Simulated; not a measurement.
# B4N2, a composed functional: a self-consistent calculation at fixed positions

Program: an electronic-structure code (development build), plane waves with its own PAW datasets. The cell is a known structure type with other elements put in, then strained and with its atoms displaced. It was generated, and needn't be a real material.

## Input

Lengths are in Å, energies in eV and positions fractional. Keys for the starting density, mixing and convergence are left out.

```yaml
crystal:
  lattice:
    - [2.899012, 0.00347, 0.003286]
    - [-1.446501, 2.527026, -0.004383]
    - [0.008049, -0.007749, 7.056133]
  atoms:
    - { symbol: B, position: [0.991616, 0.112417, 0.372055] }
    - { symbol: B, position: [0.061125, 0.095924, 0.6203] }
    - { symbol: B, position: [0.726747, 0.401703, 0.999617] }
    - { symbol: B, position: [0.24748, 0.672652, 0.956765] }
    - { symbol: "N", position: [0.648989, 0.326572, 0.318339] }
    - { symbol: "N", position: [0.304608, 0.659246, 0.688251] }
kpoints:
  mp_grid: { grid: [7, 7, 3], shift: [0.5, 0.0, 0.0] }
magnetization:
  spin_polarized: false
scf:
  occupations: { method: fermi_dirac }
  lower_state_search: "off"
hamiltonian:
  pseudopotentials: { kind: paw }
  xc: { exchange: { rpbe: 0.24, pbe: 0.76 }, correlation: pbesol }
basis:
  ecutwfc: 420
```

## Result

- Free energy: -1393.9927 eV per cell, -232.3321 eV per atom (its zero depends on the PAW datasets)
- Energy extrapolated to zero smearing: -1393.9620 eV per cell
- Valence electrons: 22
- k-points at the start of the run: 74
- Spin: not polarised

Electrons near each atom are the smooth valence density's integral over a sphere (radii in Å: B 1.15, N 1.02). The spheres may overlap, only waves up to 11 Å⁻¹ are summed, and the values aren't ionic charges.

| Atom | Electrons |
|---|---|
| B 1 | 3.37 |
| B 2 | 3.21 |
| B 3 | 3.19 |
| B 4 | 3.34 |
| N 5 | 4.92 |
| N 6 | 4.94 |

Long-wave Fourier components of the smooth valence density, as its integral over the cell times exp(-iG·r), in electrons:

| h k l | d, Å | Re | Im |
|---|---|---|---|
| 0 0 1 | 7.056 | -2.21 | 0.68 |
| 0 0 2 | 3.528 | -1.72 | 1.12 |
| 0 1 0 | 2.529 | -2.70 | -0.89 |
| 1 0 0 | 2.518 | -0.78 | -0.68 |
| 1 -1 0 | 2.513 | -2.84 | 0.13 |
| 0 1 -1 | 2.382 | 3.43 | 1.51 |
| 0 1 1 | 2.379 | -5.52 | 0.76 |
| 1 0 1 | 2.372 | 4.54 | 0.78 |
| 1 0 -1 | 2.371 | -4.77 | -0.36 |
| 1 -1 1 | 2.369 | -5.07 | -1.26 |
| 1 -1 -1 | 2.365 | 2.82 | -0.21 |
| 0 0 3 | 2.352 | 7.48 | 0.48 |
| 0 1 -2 | 2.058 | -1.73 | 0.13 |
| 0 1 2 | 2.053 | 3.42 | -0.08 |

This state isn't known to be the ground state.
